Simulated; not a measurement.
# Ta4Sn7, PBE: a self-consistent calculation at fixed positions

Program: an electronic-structure code (development build), plane waves with its own PAW datasets. The cell is a crystal's, with a point defect. It was generated, and needn't be a real material.

## Input

Lengths are in Å, energies in eV and positions fractional. Keys for the starting density, mixing and convergence are left out.

```yaml
crystal:
  lattice:
    - [0.043072, 5.69476, -0.019523]
    - [-0.035205, -2.880641, 9.716321]
    - [4.975766, 2.884885, -0.016747]
  atoms:
    - { symbol: Ta, position: [0.128465, 0.236908, 0.976078] }
    - { symbol: Ta, position: [0.861164, 0.745633, 0.979461] }
    - { symbol: Ta, position: [0.131039, 0.286183, 0.522313] }
    - { symbol: Ta, position: [0.388746, 0.751905, 0.498589] }
    - { symbol: Sn, position: [0.791163, 0.993578, 0.370459] }
    - { symbol: Sn, position: [0.177607, 0.008627, 0.658439] }
    - { symbol: Sn, position: [0.392947, 0.495889, 0.176989] }
    - { symbol: Sn, position: [0.097658, 0.51095, 0.847643] }
    - { symbol: Sn, position: [0.385724, 0.822493, 0.022708] }
    - { symbol: Sn, position: [0.85684, 0.679172, 0.495344] }
    - { symbol: Sn, position: [0.639521, 0.329026, 0.531404] }
kpoints:
  mp_grid: { grid: [4, 2, 4], shift: [0.5, 0.5, 0.0] }
magnetization:
  spin_polarized: false
scf:
  occupations: { method: fermi_dirac }
  lower_state_search: "off"
hamiltonian:
  pseudopotentials: { kind: paw }
  xc: pbe
basis:
  ecutwfc: 420
```

## Result

- Free energy: -81894.4637 eV per cell, -7444.9512 eV per atom (its zero depends on the PAW datasets)
- Energy extrapolated to zero smearing: -81894.3378 eV per cell
- Valence electrons: 150
- k-points at the start of the run: 16
- Spin: not polarised

Electrons near each atom are the smooth valence density's integral over a sphere (radii in Å: Ta 1.40, Sn 1.40). The spheres may overlap, only waves up to 11 Å⁻¹ are summed, and the values aren't ionic charges.

| Atom | Electrons |
|---|---|
| Ta 1 | 11.15 |
| Ta 2 | 11.22 |
| Ta 3 | 11.20 |
| Ta 4 | 11.28 |
| Sn 5 | 12.28 |
| Sn 6 | 12.32 |
| Sn 7 | 12.36 |
| Sn 8 | 12.36 |
| Sn 9 | 12.29 |
| Sn 10 | 12.34 |
| Sn 11 | 12.33 |

Long-wave Fourier components of the smooth valence density, as its integral over the cell times exp(-iG·r), in electrons:

| h k l | d, Å | Re | Im |
|---|---|---|---|
| 0 1 0 | 9.706 | -8.07 | 12.8 |
| 0 0 1 | 4.954 | -13.5 | 4.77 |
| 0 2 0 | 4.853 | -13.8 | 10.6 |
| 1 -1 1 | 4.823 | 16.3 | 2.52 |
| 1 0 1 | 4.806 | 16.1 | 0.74 |
| 1 -1 0 | 4.761 | 12.5 | 12.3 |
| 1 0 0 | 4.750 | 11.6 | -15.4 |
| 0 1 -1 | 4.417 | -12.2 | 8.65 |
| 0 1 1 | 4.407 | -2.20 | 9.27 |
| 1 -2 1 | 3.955 | -0.14 | 9.92 |
| 1 1 1 | 3.927 | 2.18 | -11.5 |
| 1 -2 0 | 3.917 | -3.44 | 11.0 |
| 1 1 0 | 3.900 | -5.74 | -4.01 |
| 0 2 -1 | 3.471 | 0.63 | 3.85 |

This state isn't known to be the ground state.
